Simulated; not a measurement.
# P2H2Ca, r2SCAN: a self-consistent calculation at fixed positions

Program: an electronic-structure code (development build), plane waves with its own PAW datasets. The cell is a known structure type with other elements put in, at an estimated volume. It was generated, and needn't be a real material.

## Input

Lengths are in Å, energies in eV and positions fractional. Keys for the starting density, mixing and convergence are left out.

```yaml
crystal:
  lattice:
    - [0.0, 3.715285, 0.0]
    - [3.715285, 0.0, 0.0]
    - [1.857642, 1.857642, -4.811559]
  atoms:
    - { symbol: P, position: [0.3643, 0.3643, 0.2714] }
    - { symbol: P, position: [0.6357, 0.6357, 0.7286] }
    - { symbol: H, position: [0.75, 0.25, 0.5] }
    - { symbol: H, position: [0.25, 0.75, 0.5] }
    - { symbol: Ca, position: [0.0, 0.0, 0.0] }
kpoints:
  mp_grid: { grid: [5, 5, 4], shift: [0.5, 0.5, 0.5] }
magnetization:
  spin_polarized: false
scf:
  occupations: { method: fermi_dirac, width: 0.0333 }
  lower_state_search: "off"
hamiltonian:
  pseudopotentials: { kind: paw }
  xc: r2scan
basis:
  ecutwfc: 500
```

## Result

- Free energy: -3370.6609 eV per cell, -674.1322 eV per atom (its zero depends on the PAW datasets)
- Energy extrapolated to zero smearing: -3370.6582 eV per cell
- Valence electrons: 22
- k-points at the start of the run: 30
- Spin: not polarised

Electrons near each atom are the smooth valence density's integral over a sphere (radii in Å: P 1.39, H 0.66, Ca 1.40). The spheres may overlap, only waves up to 11 Å⁻¹ are summed, and the values aren't ionic charges.

| Atom | Electrons |
|---|---|
| P 1 | 4.37 |
| P 2 | 4.37 |
| H 3 | 0.49 |
| H 4 | 0.49 |
| Ca 5 | 8.52 |

Long-wave Fourier components of the smooth valence density, as its integral over the cell times exp(-iG·r), in electrons:

| h k l | d, Å | Re | Im |
|---|---|---|---|
| 0 0 1 | 4.812 | 5.09 | 0.00 |
| 0 1 0 | 3.466 | 3.17 | 0.00 |
| 0 1 1 | 3.466 | 3.17 | 0.00 |
| 1 0 0 | 3.466 | 3.17 | 0.00 |
| 1 0 1 | 3.466 | 3.17 | 0.00 |
| 1 1 1 | 2.627 | 6.22 | 0.00 |
| 1 -1 0 | 2.627 | 6.18 | 0.00 |
| 0 1 -1 | 2.428 | 6.20 | 0.00 |
| 1 0 -1 | 2.428 | 6.20 | 0.00 |
| 0 1 2 | 2.428 | 6.21 | 0.00 |
| 1 0 2 | 2.428 | 6.21 | 0.00 |
| 0 0 2 | 2.406 | 3.58 | 0.00 |
| 1 1 0 | 2.306 | 5.09 | 0.00 |
| 1 1 2 | 2.306 | 5.09 | 0.00 |

This state isn't known to be the ground state.
